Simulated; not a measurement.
# B8Ho4, r2SCAN: a self-consistent calculation at fixed positions

Program: an electronic-structure code (development build), plane waves with its own PAW datasets. The cell is strained, with displaced atoms. It was generated, and needn't be a real material.

## Input

Lengths are in Å, energies in eV and positions fractional. Keys for the starting density, mixing and convergence are left out.

```yaml
crystal:
  lattice:
    - [5.103576, 2.745025, 0.148298]
    - [-3.408558, 5.500744, 0.034518]
    - [0.076143, 0.067122, 3.945036]
  atoms:
    - { symbol: B, position: [0.175317, 0.250098, 0.495587] }
    - { symbol: B, position: [0.155402, 0.74991, 0.50609] }
    - { symbol: B, position: [0.66231, 0.005154, 0.495758] }
    - { symbol: B, position: [0.656358, 0.507481, 0.498576] }
    - { symbol: B, position: [0.331418, 0.997876, 0.492538] }
    - { symbol: B, position: [0.341059, 0.502161, 0.507369] }
    - { symbol: B, position: [0.830801, 0.25016, 0.509142] }
    - { symbol: B, position: [0.830986, 0.763484, 0.485892] }
    - { symbol: Ho, position: [0.003018, 0.999324, 0.988902] }
    - { symbol: Ho, position: [0.005442, 0.501904, 0.002876] }
    - { symbol: Ho, position: [0.504896, 0.255316, 0.012468] }
    - { symbol: Ho, position: [0.499382, 0.761556, 0.004838] }
kpoints:
  mp_grid: { grid: [3, 3, 5], shift: [0.5, 0.0, 0.5] }
magnetization:
  spin_polarized: false
scf:
  occupations: { method: fermi_dirac, width: 0.0118 }
  lower_state_search: standard
hamiltonian:
  pseudopotentials: { kind: paw }
  xc: r2scan
basis:
  ecutwfc: 500
```

## Result

- Free energy: -46569.1073 eV per cell, -3880.7589 eV per atom (its zero depends on the PAW datasets)
- Energy extrapolated to zero smearing: -46569.0913 eV per cell
- Valence electrons: 108
- k-points at the start of the run: 23
- Spin: not polarised

Electrons near each atom are the smooth valence density's integral over a sphere (radii in Å: B 1.15, Ho 1.40). The spheres may overlap, only waves up to 11 Å⁻¹ are summed, and the values aren't ionic charges.

| Atom | Electrons |
|---|---|
| B 1 | 2.90 |
| B 2 | 2.93 |
| B 3 | 3.00 |
| B 4 | 2.93 |
| B 5 | 2.96 |
| B 6 | 2.97 |
| B 7 | 2.88 |
| B 8 | 2.94 |
| Ho 9 | 19.10 |
| Ho 10 | 19.06 |
| Ho 11 | 19.09 |
| Ho 12 | 19.09 |

Long-wave Fourier components of the smooth valence density, as the integral over the cell of the density times exp(-iG·r), in electrons:

| h k l | d, Å | Re | Im |
|---|---|---|---|
| 0 1 0 | 6.459 | 0.96 | 0.36 |
| 1 0 0 | 5.778 | -0.31 | -0.49 |
| 1 -1 0 | 4.445 | -0.86 | -0.12 |
| 1 1 0 | 4.180 | 0.10 | 0.83 |
| 0 0 1 | 3.941 | 47.7 | -1.03 |
| 0 1 1 | 3.383 | -0.17 | 1.26 |
| 0 1 -1 | 3.345 | 0.96 | -0.91 |
| 1 0 1 | 3.337 | 0.43 | 1.99 |
| 0 2 0 | 3.229 | 0.16 | 2.81 |
| 1 0 -1 | 3.181 | 0.11 | -2.65 |
| 1 -1 1 | 2.995 | -2.04 | 1.03 |
| 1 1 1 | 2.935 | 0.46 | 1.65 |
| 1 -1 -1 | 2.905 | -0.49 | -1.00 |
| 1 -2 0 | 2.896 | 47.0 | 1.64 |

This state isn't known to be the ground state. Spin polarisation was switched off, and a magnetic state may lie much lower.
